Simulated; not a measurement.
# Sr2MnO4, r2SCAN +U: a self-consistent calculation at fixed positions

Program: an electronic-structure code (development build), plane waves with its own PAW datasets. The cell is a slab in vacuum. It was generated, and needn't be a real material.

## Input

Lengths are in Å, energies in eV and positions fractional. Keys for the starting density, mixing and convergence are left out.

```yaml
crystal:
  lattice:
    - [3.813289, 0.0, 0.0]
    - [0.021074, -3.855395, 0.0]
    - [0.0, 0.0, 20.90061654]
  atoms:
    - { symbol: Sr, position: [0.721036, 0.249402, 0.59038161] }
    - { symbol: Sr, position: [0.738788, 0.251022, 0.41630286] }
    - { symbol: Mn, position: [0.22674, 0.749171, 0.50161168] }
    - { symbol: O, position: [0.231677, 0.263989, 0.5039122] }
    - { symbol: O, position: [0.731004, 0.747041, 0.50094178] }
    - { symbol: O, position: [0.266771, 0.759782, 0.40668657] }
    - { symbol: O, position: [0.214019, 0.716872, 0.59331343] }
kpoints:
  mp_grid: { grid: [5, 5, 1], shift: [0.0, 0.0, 0.0] }
magnetization:
  spin_polarized: true
scf:
  occupations: { method: fermi_dirac }
hamiltonian:
  pseudopotentials: { kind: paw }
  xc: r2scan
  hubbard:
    projectors: all-electron-ortho-atomic
    sites:
      - { species: Mn, l: d, u_eff: 3.36 }
      - { species: O, l: p, u_eff: 5.94 }
efield:
  axis: 3
  dipole_correction: true
basis:
  ecutwfc: 500
```

## Result

- Free energy: -13286.9843 eV per cell, -1898.1406 eV per atom (its zero depends on the PAW datasets)
- Energy extrapolated to zero smearing: -13286.9753 eV per cell
- Valence electrons: 59
- k-points at the start of the run: 13
- Spin: collinear
- Total spin moment of the cell: about 3.0 μB

Electrons near each atom are the smooth valence density's integral over a sphere (radii in Å: Sr 1.40, Mn 1.40, O 0.95). The spheres may overlap, only waves up to 11 Å⁻¹ are summed, and the values aren't ionic charges. The spin moments are the program's own, from other spheres that don't overlap.

| Atom | Electrons | Spin moment, μB |
|---|---|---|
| Sr 1 | 8.01 | 0.00 |
| Sr 2 | 8.02 | 0.00 |
| Mn 3 | 15.42 | 3.04 |
| O 4 | 5.84 | -0.11 |
| O 5 | 5.85 | -0.10 |
| O 6 | 5.68 | -0.20 |
| O 7 | 5.72 | -0.10 |

Long-wave Fourier components of the smooth valence density, as its integral over the cell times exp(-iG·r), in electrons:

| h k l | d, Å | Re | Im |
|---|---|---|---|
| 0 0 1 | 20.901 | -53.6 | 0.68 |
| 0 0 2 | 10.450 | 39.4 | -1.02 |
| 0 0 3 | 6.967 | -22.0 | 0.91 |
| 0 0 4 | 5.225 | 7.43 | -0.51 |
| 0 0 5 | 4.180 | 0.02 | 0.16 |
| 0 1 0 | 3.855 | -1.41 | 10.1 |
| 1 0 0 | 3.813 | 0.80 | -10.1 |
| 0 1 1 | 3.791 | 1.50 | -10.8 |
| 0 1 -1 | 3.791 | 1.03 | -9.25 |
| 1 0 1 | 3.751 | -0.90 | 10.6 |
| 1 0 -1 | 3.751 | -0.91 | 9.29 |
| 0 1 2 | 3.617 | -1.15 | 11.0 |
| 0 1 -2 | 3.617 | -0.64 | 8.50 |
| 1 0 2 | 3.582 | 0.99 | -10.7 |

This state isn't known to be the ground state.
